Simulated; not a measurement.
# La2Cu8P6, LDA: a self-consistent calculation at fixed positions

Program: an electronic-structure code (development build), plane waves with its own PAW datasets. The cell is strained, with displaced atoms. It was generated, and needn't be a real material.

## Input

Lengths are in Å, energies in eV and positions fractional. Keys for the starting density, mixing and convergence are left out.

```yaml
crystal:
  lattice:
    - [5.756605, -0.019834, -0.163775]
    - [-0.019834, 5.851836, 0.072481]
    - [-0.208054, 0.092077, 7.517576]
  atoms:
    - { symbol: La, position: [0.242259, 0.250904, 0.017765] }
    - { symbol: La, position: [0.734234, 0.725491, 0.978196] }
    - { symbol: Cu, position: [0.554832, 0.062841, 0.641441] }
    - { symbol: Cu, position: [0.509362, 0.483763, 0.710316] }
    - { symbol: Cu, position: [0.058108, 0.551858, 0.636675] }
    - { symbol: Cu, position: [0.945509, 0.991984, 0.644912] }
    - { symbol: Cu, position: [0.988172, 0.998495, 0.28165] }
    - { symbol: Cu, position: [0.966482, 0.497776, 0.302403] }
    - { symbol: Cu, position: [0.525619, 0.536, 0.287601] }
    - { symbol: Cu, position: [0.51791, 0.987676, 0.341472] }
    - { symbol: P, position: [0.746178, 0.267949, 0.860147] }
    - { symbol: P, position: [0.282846, 0.742512, 0.845816] }
    - { symbol: P, position: [0.273132, 0.74544, 0.163745] }
    - { symbol: P, position: [0.756161, 0.199829, 0.157991] }
    - { symbol: P, position: [0.262287, 0.223852, 0.483867] }
    - { symbol: P, position: [0.745892, 0.74034, 0.536937] }
kpoints:
  mp_grid: { grid: [3, 3, 3], shift: [0.5, 0.0, 0.5] }
magnetization:
  spin_polarized: false
scf:
  occupations: { method: gaussian, width: 0.0564 }
  lower_state_search: "off"
hamiltonian:
  pseudopotentials: { kind: paw }
  xc: lda
basis:
  ecutwfc: 420
```

## Result

- Free energy: -68958.8065 eV per cell, -4309.9254 eV per atom (its zero depends on the PAW datasets)
- Energy extrapolated to zero smearing: -68958.8048 eV per cell
- Valence electrons: 204
- k-points at the start of the run: 14
- Spin: not polarised

Electrons near each atom are the smooth valence density's integral over a sphere (radii in Å: La 1.40, Cu 1.40, P 1.39). The spheres may overlap, only waves up to 11 Å⁻¹ are summed, and the values aren't ionic charges.

| Atom | Electrons |
|---|---|
| La 1 | 8.30 |
| La 2 | 8.39 |
| Cu 3 | 19.08 |
| Cu 4 | 19.07 |
| Cu 5 | 18.78 |
| Cu 6 | 18.91 |
| Cu 7 | 19.02 |
| Cu 8 | 18.66 |
| Cu 9 | 18.88 |
| Cu 10 | 18.97 |
| P 11 | 4.97 |
| P 12 | 4.71 |
| P 13 | 4.95 |
| P 14 | 5.25 |
| P 15 | 4.67 |
| P 16 | 5.14 |

Long-wave Fourier components of the smooth valence density, as its integral over the cell times exp(-iG·r), in electrons:

| h k l | d, Å | Re | Im |
|---|---|---|---|
| 0 0 1 | 7.507 | -42.9 | -7.69 |
| 0 1 0 | 5.850 | -0.44 | 3.37 |
| 1 0 0 | 5.750 | -3.30 | 16.4 |
| 1 0 -1 | 4.693 | -2.89 | 0.49 |
| 0 1 1 | 4.670 | -6.24 | -4.46 |
| 0 1 -1 | 4.561 | -13.8 | 1.72 |
| 1 0 1 | 4.446 | -1.32 | -12.3 |
| 1 -1 0 | 4.113 | 6.43 | 4.99 |
| 1 1 0 | 4.089 | -0.58 | 17.8 |
| 0 0 2 | 3.753 | -59.3 | -16.7 |
| 1 -1 -1 | 3.697 | 12.5 | -1.97 |
| 1 1 -1 | 3.626 | 37.0 | -22.5 |
| 1 1 1 | 3.557 | -17.9 | -10.2 |
| 1 -1 1 | 3.523 | 15.3 | -1.26 |

This state isn't known to be the ground state.
